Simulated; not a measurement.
# N2F6H6Si2, PBE: a self-consistent calculation at fixed positions

Program: an electronic-structure code (development build), plane waves with its own PAW datasets. The cell is a known structure type with other elements put in, then strained and with its atoms displaced. It was generated, and needn't be a real material.

## Input

Lengths are in Å, energies in eV and positions fractional. Keys for the starting density, mixing and convergence are left out.

```yaml
crystal:
  lattice:
    - [-5.368081, -0.155776, 0.001525]
    - [-0.155776, -5.685774, 0.041746]
    - [0.076506, 2.805073, 4.744471]
  atoms:
    - { symbol: "N", position: [0.766448, 0.34428, 0.185779] }
    - { symbol: "N", position: [0.228044, 0.844333, 0.185407] }
    - { symbol: F, position: [0.723084, 0.957312, 0.416062] }
    - { symbol: F, position: [0.277256, 0.455451, 0.41285] }
    - { symbol: F, position: [0.499939, 0.402355, 0.81073] }
    - { symbol: F, position: [0.496035, 0.907254, 0.816956] }
    - { symbol: H, position: [0.720543, 0.542509, 0.269034] }
    - { symbol: H, position: [0.285053, 0.723049, 0.268663] }
    - { symbol: H, position: [0.281228, 0.044627, 0.271876] }
    - { symbol: H, position: [0.721388, 0.222381, 0.268365] }
    - { symbol: Si, position: [0.746316, 0.153625, 0.808702] }
    - { symbol: Si, position: [0.252594, 0.65521, 0.803591] }
    - { symbol: H, position: [0.936468, 0.367352, 0.236983] }
    - { symbol: H, position: [0.068669, 0.870029, 0.233017] }
    - { symbol: F, position: [0.001365, 0.386367, 0.777757] }
    - { symbol: F, position: [0.000149, 0.887521, 0.776272] }
kpoints:
  mp_grid: { grid: [4, 4, 4], shift: [0.5, 0.0, 0.0] }
magnetization:
  spin_polarized: false
scf:
  occupations: { method: fermi_dirac }
  lower_state_search: "off"
hamiltonian:
  pseudopotentials: { kind: paw }
  xc: pbe
basis:
  ecutwfc: 420
```

## Result

- Free energy: -6988.1308 eV per cell, -436.7582 eV per atom (its zero depends on the PAW datasets)
- Energy extrapolated to zero smearing: -6988.1087 eV per cell
- Valence electrons: 66
- k-points at the start of the run: 32
- Spin: not polarised

Electrons near each atom are the smooth valence density's integral over a sphere (radii in Å: N 1.02, F 0.96, H 0.66, Si 1.40). The spheres may overlap, only waves up to 11 Å⁻¹ are summed, and the values aren't ionic charges.

| Atom | Electrons |
|---|---|
| N 1 | 5.71 |
| N 2 | 5.73 |
| F 3 | 6.72 |
| F 4 | 6.72 |
| F 5 | 6.76 |
| F 6 | 6.72 |
| H 7 | 0.97 |
| H 8 | 0.91 |
| H 9 | 0.88 |
| H 10 | 0.88 |
| Si 11 | 4.46 |
| Si 12 | 4.43 |
| H 13 | 1.11 |
| H 14 | 1.26 |
| F 15 | 6.70 |
| F 16 | 6.75 |

Long-wave Fourier components of the smooth valence density, as its integral over the cell times exp(-iG·r), in electrons:

| h k l | d, Å | Re | Im |
|---|---|---|---|
| 1 0 0 | 5.362 | -0.41 | -0.23 |
| 0 1 0 | 4.911 | 0.19 | -0.28 |
| 0 1 -1 | 4.846 | 0.03 | -0.09 |
| 0 0 1 | 4.765 | 0.76 | 9.56 |
| 1 1 0 | 3.713 | 7.04 | 7.44 |
| 1 1 -1 | 3.684 | 6.93 | -7.51 |
| 1 0 -1 | 3.562 | -0.47 | -0.36 |
| 1 0 1 | 3.562 | -0.25 | 0.17 |
| 1 -1 0 | 3.537 | -6.78 | 6.87 |
| 1 -1 1 | 3.512 | -6.94 | -7.43 |
| 0 2 -1 | 2.839 | 1.85 | 0.56 |
| 0 1 1 | 2.791 | 0.23 | 0.17 |
| 0 1 -2 | 2.755 | 0.20 | 0.10 |
| 2 0 0 | 2.681 | 2.10 | -0.03 |

This state isn't known to be the ground state.
